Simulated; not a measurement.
# F6FeHf, r2SCAN +U: a self-consistent calculation at fixed positions

Program: an electronic-structure code (development build), plane waves with its own PAW datasets. The cell is a known structure type with other elements put in, at an estimated volume. It was generated, and needn't be a real material.

## Input

Lengths are in Å, energies in eV and positions fractional. Keys for the starting density, mixing and convergence are left out.

```yaml
crystal:
  lattice:
    - [0.0, 3.975118, 3.975118]
    - [3.975118, 0.0, 3.975118]
    - [3.975118, 3.975118, 0.0]
  atoms:
    - { symbol: F, position: [0.24491, 0.24491, 0.75509] }
    - { symbol: F, position: [0.75509, 0.75509, 0.24491] }
    - { symbol: F, position: [0.75509, 0.24491, 0.24491] }
    - { symbol: F, position: [0.24491, 0.75509, 0.75509] }
    - { symbol: F, position: [0.24491, 0.75509, 0.24491] }
    - { symbol: F, position: [0.75509, 0.24491, 0.75509] }
    - { symbol: Fe, position: [0.5, 0.5, 0.5] }
    - { symbol: Hf, position: [0.0, 0.0, 0.0] }
kpoints:
  mp_grid: { grid: [4, 4, 4], shift: [0.0, 0.0, 0.0] }
magnetization:
  spin_polarized: true
scf:
  occupations: { method: fermi_dirac }
hamiltonian:
  pseudopotentials: { kind: paw }
  xc: r2scan
  hubbard:
    projectors: all-electron-ortho-atomic
    sites: [{ species: Fe, l: d, u_eff: 3.64 }]
    double_counting: amf
total_charge: 1
basis:
  ecutwfc: 500
```

## Result

- Free energy: -25093.2179 eV per cell, -3136.6522 eV per atom (its zero depends on the PAW datasets)
- Energy extrapolated to zero smearing: -25093.2179 eV per cell
- Valence electrons: 83
- k-points at the start of the run: 36 (the crystal's symmetry wasn't imposed)
- Spin: collinear
- Total spin moment of the cell: about 1.0 μB

Electrons near each atom are the smooth valence density's integral over a sphere (radii in Å: F 0.96, Fe 1.40, Hf 1.40). The spheres may overlap, only waves up to 11 Å⁻¹ are summed, and the values aren't ionic charges. The spin moments are the program's own, from other spheres that don't overlap.

| Atom | Electrons | Spin moment, μB |
|---|---|---|
| F 1 | 6.78 | 0.01 |
| F 2 | 6.78 | 0.01 |
| F 3 | 6.78 | 0.01 |
| F 4 | 6.78 | 0.01 |
| F 5 | 6.78 | 0.01 |
| F 6 | 6.78 | 0.01 |
| Fe 7 | 15.05 | 0.84 |
| Hf 8 | 24.73 | 0.00 |

Eigenvalues of the Hubbard occupation matrices (spin up; spin down):

- Fe 7 3d: 0.14 0.14 0.99 0.99 0.99; 0.07 0.15 0.15 0.99 0.99

Long-wave Fourier components of the smooth valence density, as its integral over the cell times exp(-iG·r), in electrons:

| h k l | d, Å | Re | Im |
|---|---|---|---|
| 0 0 1 | 4.590 | 9.21 | 0.00 |
| 0 1 0 | 4.590 | 9.21 | 0.00 |
| 1 0 0 | 4.590 | 9.21 | 0.00 |
| 1 1 1 | 4.590 | 9.20 | 0.00 |
| 0 1 1 | 3.975 | 44.5 | 0.00 |
| 1 0 1 | 3.975 | 44.5 | 0.00 |
| 1 1 0 | 3.975 | 44.5 | 0.00 |
| 0 1 -1 | 2.811 | 16.6 | 0.00 |
| 1 0 -1 | 2.811 | 16.6 | 0.00 |
| 1 1 2 | 2.811 | 16.6 | 0.00 |
| 1 2 1 | 2.811 | 16.6 | 0.00 |
| 1 -1 0 | 2.811 | 16.6 | 0.00 |
| 2 1 1 | 2.811 | 16.6 | 0.00 |
| 0 1 2 | 2.397 | 4.78 | 0.00 |

This state isn't known to be the ground state.
